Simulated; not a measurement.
# Nb2P2S2ZnZr, r2SCAN: a self-consistent calculation at fixed positions

Program: an electronic-structure code (development build), plane waves with its own PAW datasets. The cell is a stack of two films. It was generated, and needn't be a real material.

## Input

Lengths are in Å, energies in eV and positions fractional. Keys for the starting density, mixing and convergence are left out.

```yaml
crystal:
  lattice:
    - [3.44297, 0.016759, 0.003638]
    - [-0.023362, -4.871465, -0.029026]
    - [0.010219, 0.058481, 9.72529]
  atoms:
    - { symbol: Nb, position: [0.308462, 0.368189, 0.47478] }
    - { symbol: Nb, position: [0.306445, 0.354935, 0.16382] }
    - { symbol: P, position: [0.805137, 0.096051, 0.316957] }
    - { symbol: P, position: [0.793797, 0.628735, 0.314529] }
    - { symbol: S, position: [0.31436, 0.861426, 0.589858] }
    - { symbol: S, position: [0.292732, 0.851421, 0.048214] }
    - { symbol: Zn, position: [0.805339, 0.362908, 0.80992] }
    - { symbol: Zr, position: [0.336683, 0.852659, 0.810428] }
kpoints:
  mp_grid: { grid: [5, 4, 2], shift: [0.5, 0.0, 0.5] }
magnetization:
  spin_polarized: false
scf:
  occupations: { method: fermi_dirac }
  lower_state_search: "off"
hamiltonian:
  pseudopotentials: { kind: paw }
  xc: r2scan
basis:
  ecutwfc: 500
```

## Result

- Free energy: -19980.5163 eV per cell, -2497.5645 eV per atom (its zero depends on the PAW datasets)
- Energy extrapolated to zero smearing: -19980.4294 eV per cell
- Valence electrons: 72
- k-points at the start of the run: 20
- Spin: not polarised

Electrons near each atom are the smooth valence density's integral over a sphere (radii in Å: Nb 1.40, P 1.39, S 1.32, Zn 1.40, Zr 1.40). The spheres may overlap, only waves up to 11 Å⁻¹ are summed, and the values aren't ionic charges.

| Atom | Electrons |
|---|---|
| Nb 1 | 11.17 |
| Nb 2 | 11.20 |
| P 3 | 4.76 |
| P 4 | 4.75 |
| S 5 | 5.63 |
| S 6 | 5.46 |
| Zn 7 | 11.07 |
| Zr 8 | 10.32 |

Long-wave Fourier components of the smooth valence density, as its integral over the cell times exp(-iG·r), in electrons:

| h k l | d, Å | Re | Im |
|---|---|---|---|
| 0 0 1 | 9.725 | -0.40 | 1.73 |
| 0 1 0 | 4.871 | -8.07 | -8.19 |
| 0 0 2 | 4.862 | -8.32 | 6.02 |
| 0 1 -1 | 4.376 | 9.50 | -1.81 |
| 0 1 1 | 4.335 | -4.12 | 7.82 |
| 0 1 -2 | 3.462 | 0.01 | 3.20 |
| 1 0 0 | 3.443 | -6.58 | -13.3 |
| 0 1 2 | 3.421 | 2.10 | 0.05 |
| 1 0 1 | 3.248 | -4.50 | 3.03 |
| 1 0 -1 | 3.243 | 6.31 | 1.47 |
| 0 0 3 | 3.242 | -21.3 | -8.21 |
| 1 -1 0 | 2.824 | -5.37 | -0.67 |
| 1 0 2 | 2.812 | -13.1 | -6.55 |
| 1 0 -2 | 2.807 | 7.98 | -12.5 |

This state isn't known to be the ground state.
